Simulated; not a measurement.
# Au2La2Mg3, r2SCAN: a self-consistent calculation at fixed positions

Program: an electronic-structure code (development build), plane waves with its own PAW datasets. The cell is a crystal's, with a point defect. It was generated, and needn't be a real material.

## Input

Lengths are in Å, energies in eV and positions fractional. Keys for the starting density, mixing and convergence are left out.

```yaml
crystal:
  lattice:
    - [4.422936, -0.028719, 0.064588]
    - [2.245196, -5.286773, 0.01396]
    - [-0.115702, -0.027965, -7.922012]
  atoms:
    - { symbol: Au, position: [0.756057, 0.428813, 0.803166] }
    - { symbol: Au, position: [0.281295, 0.53503, 0.263761] }
    - { symbol: La, position: [0.044512, 0.921238, 0.74616] }
    - { symbol: La, position: [0.874818, 0.105369, 0.290122] }
    - { symbol: Mg, position: [0.660458, 0.716848, 0.406634] }
    - { symbol: Mg, position: [0.662727, 0.729148, 0.054187] }
    - { symbol: Mg, position: [0.343432, 0.303321, 0.54395] }
kpoints:
  mp_grid: { grid: [5, 4, 3], shift: [0.0, 0.5, 0.0] }
magnetization:
  spin_polarized: false
scf:
  occupations: { method: fermi_dirac, width: 0.0282 }
  lower_state_search: "off"
hamiltonian:
  pseudopotentials: { kind: paw }
  xc: r2scan
basis:
  ecutwfc: 500
```

## Result

- Free energy: -44636.4052 eV per cell, -6376.6293 eV per atom (its zero depends on the PAW datasets)
- Energy extrapolated to zero smearing: -44636.3986 eV per cell
- Valence electrons: 90
- k-points at the start of the run: 30
- Spin: not polarised

Electrons near each atom are the smooth valence density's integral over a sphere (radii in Å: Au 1.40, La 1.40, Mg 1.40). The spheres may overlap, only waves up to 11 Å⁻¹ are summed, and the values aren't ionic charges.

| Atom | Electrons |
|---|---|
| Au 1 | 17.91 |
| Au 2 | 18.05 |
| La 3 | 8.21 |
| La 4 | 8.30 |
| Mg 5 | 9.13 |
| Mg 6 | 9.03 |
| Mg 7 | 9.06 |

Long-wave Fourier components of the smooth valence density, as its integral over the cell times exp(-iG·r), in electrons:

| h k l | d, Å | Re | Im |
|---|---|---|---|
| 0 0 1 | 7.919 | -6.20 | -6.37 |
| 0 1 0 | 5.272 | -23.5 | 4.27 |
| 0 1 1 | 4.403 | 10.1 | 10.0 |
| 0 1 -1 | 4.374 | -13.5 | 3.90 |
| 1 1 0 | 4.096 | 6.67 | -2.18 |
| 1 0 0 | 4.059 | -5.31 | 9.86 |
| 0 0 2 | 3.960 | -20.1 | 12.1 |
| 1 1 -1 | 3.675 | -14.3 | -14.8 |
| 1 0 -1 | 3.656 | 16.7 | 4.51 |
| 1 1 1 | 3.603 | 20.5 | -7.76 |
| 1 0 1 | 3.569 | -10.4 | 18.4 |
| 0 1 2 | 3.177 | 9.05 | -2.89 |
| 0 1 -2 | 3.155 | 11.7 | 11.3 |
| 1 1 -2 | 2.882 | -33.6 | -9.78 |

This state isn't known to be the ground state.
